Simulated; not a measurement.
# Co2, a composed functional: a self-consistent calculation at fixed positions

Program: an electronic-structure code (development build), plane waves with its own PAW datasets. The cell is a known structure type with other elements put in, at an estimated volume. It was generated, and needn't be a real material.

## Input

Lengths are in Å, energies in eV and positions fractional. Keys for the starting density, mixing and convergence are left out.

```yaml
crystal:
  lattice:
    - [2.507004, 0.0, 0.0]
    - [-1.253497, 2.171131, 0.0]
    - [0.0, 0.0, 3.969906]
  atoms:
    - { symbol: Co, position: [0.33333, 0.66667, 0.25] }
    - { symbol: Co, position: [0.66666, 0.33333, 0.75] }
kpoints:
  mp_grid: { grid: [6, 6, 3], shift: [0, 0, 0] }
magnetization:
  spin_polarized: false
scf:
  occupations: { method: fermi_dirac }
hamiltonian:
  pseudopotentials: { kind: paw }
  xc:
    exchange: pbe
    correlation: pbe
    exx: { coeff: 0.409, omega: 0.256 }
basis:
  ecutwfc: 420
```

## Result

The hybrid ran on the mesh above. Its free energy and density were then corrected to a 8×8×5 mesh, by adding the change that a PBE run showed between the two meshes.

- Free energy: -10241.7335 eV per cell, -5120.8668 eV per atom (its zero depends on the PAW datasets)
- Valence electrons: 34
- k-points at the start of the run: 14
- Spin: not polarised

Electrons near each atom are the smooth valence density's integral over a sphere (radii in Å: Co 1.39). The spheres may overlap, only waves up to 11 Å⁻¹ are summed, and the values aren't ionic charges.

| Atom | Electrons |
|---|---|
| Co 1 | 17.04 |
| Co 2 | 17.04 |

Long-wave Fourier components of the smooth valence density, as its integral over the cell times exp(-iG·r), in electrons:

| h k l | d, Å | Re | Im |
|---|---|---|---|
| 1 -1 0 | 2.171 | -10.2 | 0.00 |
| 0 1 0 | 2.171 | -10.2 | 0.00 |
| 1 0 0 | 2.171 | -10.2 | 0.00 |
| 0 0 2 | 1.985 | -19.2 | 0.00 |
| 1 -1 1 | 1.905 | 15.9 | 0.00 |
| 1 -1 -1 | 1.905 | -15.9 | 0.00 |
| 0 1 1 | 1.905 | 15.9 | 0.00 |
| 0 1 -1 | 1.905 | -15.9 | 0.00 |
| 1 0 1 | 1.905 | -15.9 | 0.00 |
| 1 0 -1 | 1.905 | 15.9 | 0.00 |
| 0 1 2 | 1.465 | 6.94 | 0.00 |
| 0 1 -2 | 1.465 | 6.94 | 0.00 |
| 1 0 2 | 1.465 | 6.94 | 0.00 |
| 1 0 -2 | 1.465 | 6.94 | 0.00 |

This state isn't known to be the ground state.
